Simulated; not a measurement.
# O5Bi4, PBE: a self-consistent calculation at fixed positions

Program: an electronic-structure code (development build), plane waves with its own PAW datasets. The system is an isolated atom, molecule or cluster in a periodic box.

## Input

Lengths are in Å, energies in eV and positions fractional. Keys for the starting density, mixing and convergence are left out.

```yaml
crystal:
  lattice:
    - [18.601693, 0.0, 0.0]
    - [0.0, 18.601693, 0.0]
    - [0.0, 0.0, 18.601693]
  atoms:
    - { symbol: O, position: [0.5, 0.5, 0.5] }
    - { symbol: Bi, position: [0.399540895, 0.5, 0.434907149] }
    - { symbol: Bi, position: [0.5, 0.399540895, 0.565092851] }
    - { symbol: Bi, position: [0.5, 0.600459105, 0.565092851] }
    - { symbol: Bi, position: [0.600459105, 0.5, 0.434907149] }
    - { symbol: O, position: [0.399540895, 0.399540895, 0.5] }
    - { symbol: O, position: [0.600459105, 0.399540895, 0.5] }
    - { symbol: O, position: [0.600459105, 0.600459105, 0.5] }
    - { symbol: O, position: [0.299081791, 0.5, 0.5] }
kpoints:
  mp_grid: { grid: [1, 1, 1], shift: [0.0, 0.0, 0.0] }
magnetization:
  spin_polarized: false
scf:
  occupations: { method: fermi_dirac }
  lower_state_search: "off"
hamiltonian:
  pseudopotentials: { kind: paw }
  xc: pbe
basis:
  ecutwfc: 420
```

## Result

- Free energy: -52413.1140 eV per cell, -5823.6793 eV per atom (its zero depends on the PAW datasets)
- Energy extrapolated to zero smearing: -52413.0360 eV per cell
- Valence electrons: 90
- k-points at the start of the run: 1
- Spin: not polarised

Electrons near each atom are the smooth valence density's integral over a sphere (radii in Å: O 0.95, Bi 1.40). The spheres may overlap, only waves up to 11 Å⁻¹ are summed, and the values aren't ionic charges.

| Atom | Electrons |
|---|---|
| O 1 | 5.71 |
| Bi 2 | 12.73 |
| Bi 3 | 12.71 |
| Bi 4 | 12.72 |
| Bi 5 | 12.72 |
| O 6 | 5.48 |
| O 7 | 5.50 |
| O 8 | 5.49 |
| O 9 | 5.33 |

Long-wave Fourier components of the smooth valence density, as its integral over the cell times exp(-iG·r), in electrons:

| h k l | d, Å | Re | Im |
|---|---|---|---|
| 0 0 1 | 18.602 | -83.9 | 0.06 |
| 0 1 0 | 18.602 | -79.4 | -3.60 |
| 1 0 0 | 18.602 | -74.9 | -2.36 |
| 0 1 1 | 13.153 | 74.0 | 5.61 |
| 0 1 -1 | 13.153 | 74.0 | 1.55 |
| 1 0 1 | 13.153 | 69.6 | 0.17 |
| 1 0 -1 | 13.153 | 69.6 | 4.50 |
| 1 1 0 | 13.153 | 63.3 | 5.90 |
| 1 -1 0 | 13.153 | 67.6 | 0.18 |
| 1 1 1 | 10.740 | -58.6 | -5.79 |
| 1 1 -1 | 10.740 | -58.6 | -5.92 |
| 1 -1 1 | 10.740 | -62.9 | -0.09 |
| 1 -1 -1 | 10.740 | -62.9 | -0.24 |
| 0 0 2 | 9.301 | 67.5 | -0.05 |

This state isn't known to be the ground state.
